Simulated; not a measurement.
# NdSn3, PBE: a self-consistent calculation at fixed positions

Program: an electronic-structure code (development build), plane waves with its own PAW datasets. The cell is a known structure type with other elements put in, then strained and with its atoms displaced. It was generated, and needn't be a real material.

## Input

Lengths are in Å, energies in eV and positions fractional. Keys for the starting density, mixing and convergence are left out.

```yaml
crystal:
  lattice:
    - [4.625616, 0.07477, -0.130291]
    - [0.07477, 4.746104, -0.137025]
    - [-0.130291, -0.137025, 4.602616]
  atoms:
    - { symbol: Nd, position: [0.996936, 0.003337, 0.99527] }
    - { symbol: Sn, position: [0.992632, 0.507575, 0.506815] }
    - { symbol: Sn, position: [0.496545, 0.988266, 0.483963] }
    - { symbol: Sn, position: [0.498376, 0.501728, 0.996146] }
kpoints:
  mp_grid: { grid: [4, 4, 4], shift: [0.5, 0.5, 0.0] }
magnetization:
  spin_polarized: false
scf:
  occupations: { method: fermi_dirac }
  lower_state_search: "off"
hamiltonian:
  pseudopotentials: { kind: paw }
  xc: pbe
basis:
  ecutwfc: 420
```

## Result

- Free energy: -25404.2849 eV per cell, -6351.0712 eV per atom (its zero depends on the PAW datasets)
- Energy extrapolated to zero smearing: -25404.0323 eV per cell
- Valence electrons: 56
- k-points at the start of the run: 32
- Spin: not polarised

Electrons near each atom are the smooth valence density's integral over a sphere (radii in Å: Nd 1.40, Sn 1.40). The spheres may overlap, only waves up to 11 Å⁻¹ are summed, and the values aren't ionic charges.

| Atom | Electrons |
|---|---|
| Nd 1 | 11.62 |
| Sn 2 | 12.26 |
| Sn 3 | 12.27 |
| Sn 4 | 12.26 |

Long-wave Fourier components of the smooth valence density, as the integral over the cell of the density times exp(-iG·r), in electrons:

| h k l | d, Å | Re | Im |
|---|---|---|---|
| 0 1 0 | 4.738 | -0.97 | 1.23 |
| 1 0 0 | 4.619 | -1.00 | 0.34 |
| 0 0 1 | 4.591 | -0.95 | -0.07 |
| 0 1 -1 | 3.396 | -1.47 | 0.14 |
| 1 1 0 | 3.357 | -1.46 | -0.85 |
| 1 0 -1 | 3.350 | -1.50 | -1.45 |
| 1 -1 0 | 3.260 | -1.55 | 0.10 |
| 0 1 1 | 3.207 | -1.55 | -2.32 |
| 1 0 1 | 3.170 | -1.73 | 1.06 |
| 1 1 -1 | 2.821 | 29.1 | -0.10 |
| 1 -1 1 | 2.659 | 27.2 | 1.44 |
| 1 -1 -1 | 2.657 | 27.1 | -0.09 |
| 1 1 1 | 2.612 | 26.5 | 1.39 |
| 0 2 0 | 2.369 | 23.7 | 0.02 |

This state isn't known to be the ground state. Spin polarisation was switched off, and a magnetic state may lie much lower.
